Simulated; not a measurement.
# Sr4Pd4In2, r2SCAN: a self-consistent calculation at fixed positions

Program: an electronic-structure code (development build), plane waves with its own PAW datasets. The cell is disordered. It was generated, and needn't be a real material.

## Input

Lengths are in Å, energies in eV and positions fractional. Keys for the starting density, mixing and convergence are left out.

```yaml
crystal:
  lattice:
    - [7.086407, -1.294891, -0.616733]
    - [-0.409519, 7.649588, 0.120984]
    - [0.397353, 0.611028, 4.959501]
  atoms:
    - { symbol: Sr, position: [0.612701, 0.373442, 0.231919] }
    - { symbol: Sr, position: [0.992589, 0.680065, 0.435711] }
    - { symbol: Sr, position: [0.626211, 0.76955, 0.733751] }
    - { symbol: Sr, position: [0.015145, 0.304704, 0.977037] }
    - { symbol: Pd, position: [0.454107, 0.956738, 0.2002] }
    - { symbol: Pd, position: [0.233421, 0.130867, 0.445574] }
    - { symbol: Pd, position: [0.309806, 0.48008, 0.543234] }
    - { symbol: Pd, position: [0.857547, 0.126255, 0.503511] }
    - { symbol: In, position: [0.241635, 0.677956, 0.962287] }
    - { symbol: In, position: [0.035085, 0.928567, 0.881081] }
kpoints:
  mp_grid: { grid: [3, 3, 4], shift: [0.0, 0.5, 0.0] }
magnetization:
  spin_polarized: false
scf:
  occupations: { method: fermi_dirac }
  lower_state_search: "off"
hamiltonian:
  pseudopotentials: { kind: paw }
  xc: r2scan
basis:
  ecutwfc: 500
```

## Result

- Free energy: -53387.4390 eV per cell, -5338.7439 eV per atom (its zero depends on the PAW datasets)
- Energy extrapolated to zero smearing: -53387.3498 eV per cell
- Valence electrons: 138
- k-points at the start of the run: 19
- Spin: not polarised

Electrons near each atom are the smooth valence density's integral over a sphere (radii in Å: Sr 1.40, Pd 1.40, In 1.40). The spheres may overlap, only waves up to 11 Å⁻¹ are summed, and the values aren't ionic charges.

| Atom | Electrons |
|---|---|
| Sr 1 | 8.06 |
| Sr 2 | 8.16 |
| Sr 3 | 8.14 |
| Sr 4 | 8.17 |
| Pd 5 | 17.16 |
| Pd 6 | 17.26 |
| Pd 7 | 17.26 |
| Pd 8 | 17.30 |
| In 9 | 11.70 |
| In 10 | 11.66 |

Long-wave Fourier components of the smooth valence density, as its integral over the cell times exp(-iG·r), in electrons:

| h k l | d, Å | Re | Im |
|---|---|---|---|
| 0 1 0 | 7.388 | 16.8 | -4.14 |
| 1 0 0 | 7.032 | 6.47 | -27.0 |
| 1 -1 0 | 5.807 | 1.47 | 16.4 |
| 0 0 1 | 4.968 | -21.4 | -7.41 |
| 1 1 0 | 4.592 | 10.0 | 0.47 |
| 0 1 1 | 4.396 | -11.2 | 13.2 |
| 1 0 1 | 4.062 | -3.63 | 18.5 |
| 1 0 -1 | 4.053 | 0.16 | -14.1 |
| 1 -1 -1 | 3.977 | -4.99 | -27.1 |
| 0 1 -1 | 3.895 | 11.7 | 30.9 |
| 0 2 0 | 3.694 | 9.67 | -10.4 |
| 1 -2 0 | 3.634 | -7.54 | 3.23 |
| 1 -1 1 | 3.601 | -37.0 | 8.50 |
| 1 1 1 | 3.520 | -6.44 | 3.25 |

This state isn't known to be the ground state.
